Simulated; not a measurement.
# Ag4Zr3, PBE: a self-consistent calculation at fixed positions

Program: an electronic-structure code (development build), plane waves with its own PAW datasets. The cell is a crystal's, with a point defect. It was generated, and needn't be a real material.

## Input

Lengths are in Å, energies in eV and positions fractional. Keys for the starting density, mixing and convergence are left out.

```yaml
crystal:
  lattice:
    - [6.843589, 0.057931, -0.017907]
    - [0.028965, 3.469842, 0.029566]
    - [-0.017047, 0.056293, 6.628621]
  atoms:
    - { symbol: Ag, position: [0.002918, 0.451416, 0.128412] }
    - { symbol: Ag, position: [0.552739, 0.408325, 0.089895] }
    - { symbol: Ag, position: [0.244935, 0.007964, 0.96389] }
    - { symbol: Ag, position: [0.752698, 0.004945, 0.916704] }
    - { symbol: Zr, position: [0.047499, 0.574543, 0.650841] }
    - { symbol: Zr, position: [0.503184, 0.562225, 0.604515] }
    - { symbol: Zr, position: [0.267273, 0.976646, 0.345982] }
kpoints:
  mp_grid: { grid: [3, 5, 3], shift: [0.0, 0.0, 0.0] }
magnetization:
  spin_polarized: false
scf:
  occupations: { method: fermi_dirac }
  lower_state_search: "off"
hamiltonian:
  pseudopotentials: { kind: paw }
  xc: pbe
basis:
  ecutwfc: 420
```

## Result

- Free energy: -42910.0769 eV per cell, -6130.0110 eV per atom (its zero depends on the PAW datasets)
- Energy extrapolated to zero smearing: -42909.9808 eV per cell
- Valence electrons: 112
- k-points at the start of the run: 23
- Spin: not polarised

Electrons near each atom are the smooth valence density's integral over a sphere (radii in Å: Ag 1.40, Zr 1.40). The spheres may overlap, only waves up to 11 Å⁻¹ are summed, and the values aren't ionic charges.

| Atom | Electrons |
|---|---|
| Ag 1 | 18.20 |
| Ag 2 | 18.29 |
| Ag 3 | 18.29 |
| Ag 4 | 18.31 |
| Zr 5 | 9.90 |
| Zr 6 | 9.93 |
| Zr 7 | 10.22 |

Long-wave Fourier components of the smooth valence density, as its integral over the cell times exp(-iG·r), in electrons:

| h k l | d, Å | Re | Im |
|---|---|---|---|
| 1 0 0 | 6.843 | 0.22 | -7.68 |
| 0 0 1 | 6.628 | 38.8 | -3.22 |
| 1 0 -1 | 4.774 | 8.59 | 9.89 |
| 1 0 1 | 4.748 | -5.34 | 7.91 |
| 0 1 0 | 3.469 | -2.60 | -6.24 |
| 2 0 0 | 3.421 | 2.70 | -12.0 |
| 0 0 2 | 3.314 | 21.3 | -14.4 |
| 1 1 0 | 3.115 | 2.06 | -4.72 |
| 0 1 1 | 3.095 | 0.97 | -2.25 |
| 1 -1 0 | 3.073 | -5.29 | -10.5 |
| 0 1 -1 | 3.052 | 19.0 | -24.5 |
| 2 0 -1 | 3.047 | -9.68 | 5.32 |
| 2 0 1 | 3.034 | -10.9 | -17.4 |
| 1 0 -2 | 2.989 | -10.1 | 0.83 |

This state isn't known to be the ground state.
